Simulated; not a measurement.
# SbNaF6, PBE: a self-consistent calculation at fixed positions

Program: an electronic-structure code (development build), plane waves with its own PAW datasets. The cell is strained, with displaced atoms. It was generated, and needn't be a real material.

## Input

Lengths are in Å, energies in eV and positions fractional. Keys for the starting density, mixing and convergence are left out.

```yaml
crystal:
  lattice:
    - [-0.045194, 4.216854, 4.089437]
    - [4.09369, 0.020274, 4.023969]
    - [4.099145, 4.156842, 0.014819]
  atoms:
    - { symbol: Sb, position: [0.998591, 0.003069, 0.00181] }
    - { symbol: Na, position: [0.492075, 0.492633, 0.495753] }
    - { symbol: F, position: [0.789081, 0.211382, 0.207499] }
    - { symbol: F, position: [0.205587, 0.762763, 0.25963] }
    - { symbol: F, position: [0.221746, 0.770962, 0.776249] }
    - { symbol: F, position: [0.768194, 0.214167, 0.767656] }
    - { symbol: F, position: [0.252335, 0.21997, 0.772118] }
    - { symbol: F, position: [0.765334, 0.757029, 0.251353] }
kpoints:
  mp_grid: { grid: [4, 4, 4], shift: [0.5, 0.0, 0.5] }
magnetization:
  spin_polarized: false
scf:
  occupations: { method: fermi_dirac }
  lower_state_search: "off"
hamiltonian:
  pseudopotentials: { kind: paw }
  xc: pbe
basis:
  ecutwfc: 420
```

## Result

- Free energy: -12823.5947 eV per cell, -1602.9493 eV per atom (its zero depends on the PAW datasets)
- Energy extrapolated to zero smearing: -12823.5947 eV per cell
- Valence electrons: 66
- k-points at the start of the run: 32
- Spin: not polarised

Electrons near each atom are the smooth valence density's integral over a sphere (radii in Å: Sb 1.40, Na 1.40, F 0.96). The spheres may overlap, only waves up to 11 Å⁻¹ are summed, and the values aren't ionic charges.

| Atom | Electrons |
|---|---|
| Sb 1 | 14.62 |
| Na 2 | 8.49 |
| F 3 | 6.88 |
| F 4 | 6.73 |
| F 5 | 6.74 |
| F 6 | 6.72 |
| F 7 | 6.75 |
| F 8 | 6.74 |

Long-wave Fourier components of the smooth valence density, as its integral over the cell times exp(-iG·r), in electrons:

| h k l | d, Å | Re | Im |
|---|---|---|---|
| 1 0 0 | 4.816 | 9.41 | -0.21 |
| 1 1 1 | 4.746 | 8.16 | -0.94 |
| 0 0 1 | 4.724 | 7.49 | -0.28 |
| 0 1 0 | 4.714 | 9.42 | -0.11 |
| 1 0 1 | 4.176 | 30.5 | -0.82 |
| 0 1 1 | 4.119 | 31.3 | -1.17 |
| 1 1 0 | 4.048 | 30.0 | 2.57 |
| 1 -1 0 | 2.946 | 5.72 | -0.32 |
| 2 1 1 | 2.935 | 4.76 | 1.07 |
| 1 1 2 | 2.919 | 5.09 | -1.74 |
| 1 0 -1 | 2.905 | 4.98 | 2.74 |
| 0 1 -1 | 2.879 | 4.76 | -3.10 |
| 1 2 1 | 2.870 | 5.03 | 0.83 |
| 2 0 1 | 2.531 | -0.36 | -1.11 |

This state isn't known to be the ground state.
